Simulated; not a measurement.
# O2H3Ca, r2SCAN: a self-consistent calculation at fixed positions

Program: an electronic-structure code (development build), plane waves with its own PAW datasets. The cell is a crystal's, with a point defect. It was generated, and needn't be a real material.

## Input

Lengths are in Å, energies in eV and positions fractional. Keys for the starting density, mixing and convergence are left out.

```yaml
crystal:
  lattice:
    - [3.811065, 0.01783, -0.106622]
    - [-1.890091, 3.301615, 0.028211]
    - [-0.145896, -0.039659, 5.159313]
  atoms:
    - { symbol: O, position: [0.307869, 0.637712, 0.754267] }
    - { symbol: O, position: [0.682615, 0.340038, 0.23049] }
    - { symbol: H, position: [0.329217, 0.695885, 0.545702] }
    - { symbol: H, position: [0.650181, 0.354075, 0.426713] }
    - { symbol: Ca, position: [0.989061, 0.98259, 0.996577] }
    - { symbol: H, position: [0.096544, 0.349692, 0.476352] }
kpoints:
  mp_grid: { grid: [5, 5, 4], shift: [0.0, 0.5, 0.0] }
magnetization:
  spin_polarized: false
scf:
  occupations: { method: methfessel_paxton, width: 0.2663 }
  lower_state_search: "off"
hamiltonian:
  pseudopotentials: { kind: paw }
  xc: r2scan
basis:
  ecutwfc: 500
```

## Result

- Free energy: -3007.6657 eV per cell, -501.2776 eV per atom (its zero depends on the PAW datasets)
- Energy extrapolated to zero smearing: -3007.6664 eV per cell
- Valence electrons: 25
- k-points at the start of the run: 51
- Spin: not polarised

Electrons near each atom are the smooth valence density's integral over a sphere (radii in Å: O 0.95, H 0.66, Ca 1.40). The spheres may overlap, only waves up to 11 Å⁻¹ are summed, and the values aren't ionic charges.

| Atom | Electrons |
|---|---|
| O 1 | 5.70 |
| O 2 | 5.75 |
| H 3 | 0.81 |
| H 4 | 0.90 |
| Ca 5 | 8.35 |
| H 6 | 0.54 |

Long-wave Fourier components of the smooth valence density, as its integral over the cell times exp(-iG·r), in electrons:

| h k l | d, Å | Re | Im |
|---|---|---|---|
| 0 0 1 | 5.153 | 6.32 | -0.09 |
| 1 0 0 | 3.312 | 2.32 | -0.15 |
| 0 1 0 | 3.310 | -0.60 | -0.22 |
| 1 -1 0 | 3.288 | 0.59 | 0.52 |
| 1 0 -1 | 2.861 | -3.23 | 0.84 |
| 1 -1 -1 | 2.825 | 13.0 | -1.47 |
| 0 1 -1 | 2.804 | 13.0 | 0.86 |
| 0 1 1 | 2.766 | -1.66 | 0.38 |
| 1 -1 1 | 2.721 | -2.17 | -0.72 |
| 1 0 1 | 2.718 | 12.8 | 1.44 |
| 0 0 2 | 2.576 | -2.06 | -0.25 |
| 1 0 -2 | 2.091 | 5.78 | -0.37 |
| 1 -1 -2 | 2.070 | 7.32 | -0.52 |
| 0 1 -2 | 2.048 | 7.27 | 0.13 |

This state isn't known to be the ground state.
